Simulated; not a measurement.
# In4Ce4Au4, a composed functional: a self-consistent calculation at fixed positions

Program: an electronic-structure code (development build), plane waves with its own PAW datasets. The cell is a known structure type with other elements put in, at an estimated volume. It was generated, and needn't be a real material.

## Input

Lengths are in Å, energies in eV and positions fractional. Keys for the starting density, mixing and convergence are left out.

```yaml
crystal:
  lattice:
    - [7.611868, 0.0, 0.0]
    - [0.0, 8.175796, 0.0]
    - [0.0, 0.0, 4.720623]
  atoms:
    - { symbol: In, position: [0.82368, 0.91678, 0.7538] }
    - { symbol: In, position: [0.17632, 0.08322, 0.2538] }
    - { symbol: In, position: [0.67632, 0.41678, 0.2538] }
    - { symbol: In, position: [0.32368, 0.58322, 0.7538] }
    - { symbol: Ce, position: [0.4879, 0.1958, 0.75] }
    - { symbol: Ce, position: [0.5121, 0.8042, 0.25] }
    - { symbol: Ce, position: [0.0121, 0.6958, 0.25] }
    - { symbol: Ce, position: [0.9879, 0.3042, 0.75] }
    - { symbol: Au, position: [0.70944, 0.59097, 0.7573] }
    - { symbol: Au, position: [0.29056, 0.40903, 0.2573] }
    - { symbol: Au, position: [0.79056, 0.09097, 0.2573] }
    - { symbol: Au, position: [0.20944, 0.90903, 0.7573] }
kpoints:
  mp_grid: { grid: [3, 3, 4], shift: [0.0, 0.0, 0.5] }
magnetization:
  spin_polarized: false
scf:
  occupations: { method: gaussian, width: 0.0809 }
  lower_state_search: standard
hamiltonian:
  pseudopotentials: { kind: paw }
  xc: { exchange: r2scan, correlation: pbe }
basis:
  ecutwfc: 500
```

## Result

- Free energy: -101455.6443 eV per cell, -8454.6370 eV per atom (its zero depends on the PAW datasets)
- Energy extrapolated to zero smearing: -101455.6158 eV per cell
- Valence electrons: 176
- k-points at the start of the run: 8
- Spin: not polarised

Electrons near each atom are the smooth valence density's integral over a sphere (radii in Å: In 1.40, Ce 1.40, Au 1.40). The spheres may overlap, only waves up to 11 Å⁻¹ are summed, and the values aren't ionic charges.

| Atom | Electrons |
|---|---|
| In 1 | 11.61 |
| In 2 | 11.61 |
| In 3 | 11.61 |
| In 4 | 11.61 |
| Ce 5 | 9.23 |
| Ce 6 | 9.23 |
| Ce 7 | 9.23 |
| Ce 8 | 9.23 |
| Au 9 | 17.95 |
| Au 10 | 17.95 |
| Au 11 | 17.95 |
| Au 12 | 17.95 |

Long-wave Fourier components of the smooth valence density, as its integral over the cell times exp(-iG·r), in electrons:

| h k l | d, Å | Re | Im |
|---|---|---|---|
| 1 1 0 | 5.571 | 19.1 | 0.00 |
| 1 -1 0 | 5.571 | 19.1 | 0.00 |
| 0 1 1 | 4.088 | -24.9 | 1.92 |
| 0 1 -1 | 4.088 | 24.9 | 1.92 |
| 0 2 0 | 4.088 | 21.9 | 0.00 |
| 2 0 0 | 3.806 | -45.8 | 0.00 |
| 1 1 1 | 3.602 | 17.4 | -1.37 |
| 1 1 -1 | 3.602 | -17.4 | -1.37 |
| 1 -1 1 | 3.602 | 17.4 | -1.37 |
| 1 -1 -1 | 3.602 | -17.4 | -1.37 |
| 1 2 0 | 3.601 | 19.4 | 0.00 |
| 1 -2 0 | 3.601 | -19.4 | 0.00 |
| 2 1 0 | 3.450 | 3.47 | 0.00 |
| 2 -1 0 | 3.450 | -3.47 | 0.00 |

This state isn't known to be the ground state.
